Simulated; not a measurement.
# Te6Nb2, r2SCAN: a self-consistent calculation at fixed positions

Program: an electronic-structure code (development build), plane waves with its own PAW datasets. The cell is a known structure type with other elements put in, at an estimated volume. It was generated, and needn't be a real material.

## Input

Lengths are in Å, energies in eV and positions fractional. Keys for the starting density, mixing and convergence are left out.

```yaml
crystal:
  lattice:
    - [6.641261, 0.0, 0.0]
    - [0.0, 5.319463, 0.0]
    - [0.0, 0.0, 5.769151]
  atoms:
    - { symbol: Te, position: [0.0, 0.25, 0.6631] }
    - { symbol: Te, position: [0.5, 0.25, 0.6631] }
    - { symbol: Te, position: [0.5, 0.75, 0.3369] }
    - { symbol: Te, position: [0.0, 0.75, 0.3369] }
    - { symbol: Te, position: [0.25, 0.75, 0.8277] }
    - { symbol: Te, position: [0.75, 0.25, 0.1723] }
    - { symbol: Nb, position: [0.25, 0.25, 0.1687] }
    - { symbol: Nb, position: [0.75, 0.75, 0.8313] }
kpoints:
  mp_grid: { grid: [3, 4, 3], shift: [0.0, 0.5, 0.5] }
magnetization:
  spin_polarized: false
scf:
  occupations: { method: fermi_dirac }
  lower_state_search: "off"
hamiltonian:
  pseudopotentials: { kind: paw }
  xc: r2scan
basis:
  ecutwfc: 500
```

## Result

- Free energy: -51092.4085 eV per cell, -6386.5511 eV per atom (its zero depends on the PAW datasets)
- Energy extrapolated to zero smearing: -51092.3169 eV per cell
- Valence electrons: 122
- k-points at the start of the run: 8
- Spin: not polarised

Electrons near each atom are the smooth valence density's integral over a sphere (radii in Å: Te 1.40, Nb 1.40). The spheres may overlap, only waves up to 11 Å⁻¹ are summed, and the values aren't ionic charges.

| Atom | Electrons |
|---|---|
| Te 1 | 14.03 |
| Te 2 | 14.03 |
| Te 3 | 14.03 |
| Te 4 | 14.03 |
| Te 5 | 14.06 |
| Te 6 | 14.06 |
| Nb 7 | 10.89 |
| Nb 8 | 10.89 |

Long-wave Fourier components of the smooth valence density, as its integral over the cell times exp(-iG·r), in electrons:

| h k l | d, Å | Re | Im |
|---|---|---|---|
| 0 0 1 | 5.769 | -4.99 | 0.00 |
| 1 0 1 | 4.355 | 5.28 | 0.00 |
| 1 0 -1 | 4.355 | -5.28 | 0.00 |
| 1 1 0 | 4.152 | 5.79 | 0.00 |
| 1 -1 0 | 4.152 | -5.79 | 0.00 |
| 0 1 1 | 3.911 | 3.90 | 0.00 |
| 0 1 -1 | 3.911 | -3.90 | 0.00 |
| 1 1 1 | 3.370 | 2.31 | 0.00 |
| 1 1 -1 | 3.370 | 2.31 | 0.00 |
| 1 -1 1 | 3.370 | -2.31 | 0.00 |
| 1 -1 -1 | 3.370 | -2.31 | 0.00 |
| 2 0 0 | 3.321 | 5.51 | 0.00 |
| 0 0 2 | 2.885 | -33.4 | 0.00 |
| 2 0 1 | 2.878 | -33.4 | 0.00 |

This state isn't known to be the ground state.
